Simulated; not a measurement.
# PrPt5, a composed functional: a self-consistent calculation at fixed positions

Program: an electronic-structure code (development build), plane waves with its own PAW datasets. The cell is strained, with displaced atoms. It was generated, and needn't be a real material.

## Input

Lengths are in Å, energies in eV and positions fractional. Keys for the starting density, mixing and convergence are left out.

```yaml
crystal:
  lattice:
    - [2.759697, 4.538429, 0.019017]
    - [-2.592149, 4.441695, -0.050364]
    - [0.056887, -0.014839, 4.448484]
  atoms:
    - { symbol: Pr, position: [0.988505, 0.99261, 0.030288] }
    - { symbol: Pt, position: [0.505277, 0.473727, 0.484113] }
    - { symbol: Pt, position: [0.510016, 0.992104, 0.488655] }
    - { symbol: Pt, position: [0.031281, 0.457458, 0.498083] }
    - { symbol: Pt, position: [0.335634, 0.310891, 0.993763] }
    - { symbol: Pt, position: [0.65021, 0.705827, 0.001731] }
kpoints:
  mp_grid: { grid: [4, 4, 4], shift: [0.0, 0.0, 0.0] }
magnetization:
  spin_polarized: false
scf:
  occupations: { method: gaussian, width: 0.0107 }
  lower_state_search: "off"
hamiltonian:
  pseudopotentials: { kind: paw }
  xc: { exchange: rpw86, correlation: pbe }
basis:
  ecutwfc: 420
```

## Result

- Free energy: -70001.3126 eV per cell, -11666.8854 eV per atom (its zero depends on the PAW datasets)
- Energy extrapolated to zero smearing: -70001.3120 eV per cell
- Valence electrons: 103
- k-points at the start of the run: 36
- Spin: not polarised

Electrons near each atom are the smooth valence density's integral over a sphere (radii in Å: Pr 1.40, Pt 1.40). The spheres may overlap, only waves up to 11 Å⁻¹ are summed, and the values aren't ionic charges.

| Atom | Electrons |
|---|---|
| Pr 1 | 10.41 |
| Pt 2 | 17.25 |
| Pt 3 | 17.39 |
| Pt 4 | 17.19 |
| Pt 5 | 17.24 |
| Pt 6 | 17.17 |

Long-wave Fourier components of the smooth valence density, as its integral over the cell times exp(-iG·r), in electrons:

| h k l | d, Å | Re | Im |
|---|---|---|---|
| 1 0 0 | 4.670 | -21.7 | -1.47 |
| 0 1 0 | 4.521 | -14.2 | -4.51 |
| 1 1 0 | 4.488 | -23.1 | 2.20 |
| 0 0 1 | 4.447 | -5.62 | -3.81 |
| 1 0 1 | 3.251 | 5.66 | 1.55 |
| 0 1 -1 | 3.212 | 9.06 | 5.90 |
| 1 0 -1 | 3.191 | 4.24 | 0.52 |
| 1 1 -1 | 3.171 | 3.51 | 1.49 |
| 1 1 1 | 3.147 | 3.14 | -1.53 |
| 0 1 1 | 3.131 | 9.58 | 4.10 |
| 1 -1 0 | 2.674 | 14.3 | 5.47 |
| 2 1 0 | 2.653 | 13.8 | 1.08 |
| 1 2 0 | 2.571 | 12.1 | -0.38 |
| 2 0 0 | 2.335 | 20.7 | -4.72 |

This state isn't known to be the ground state.
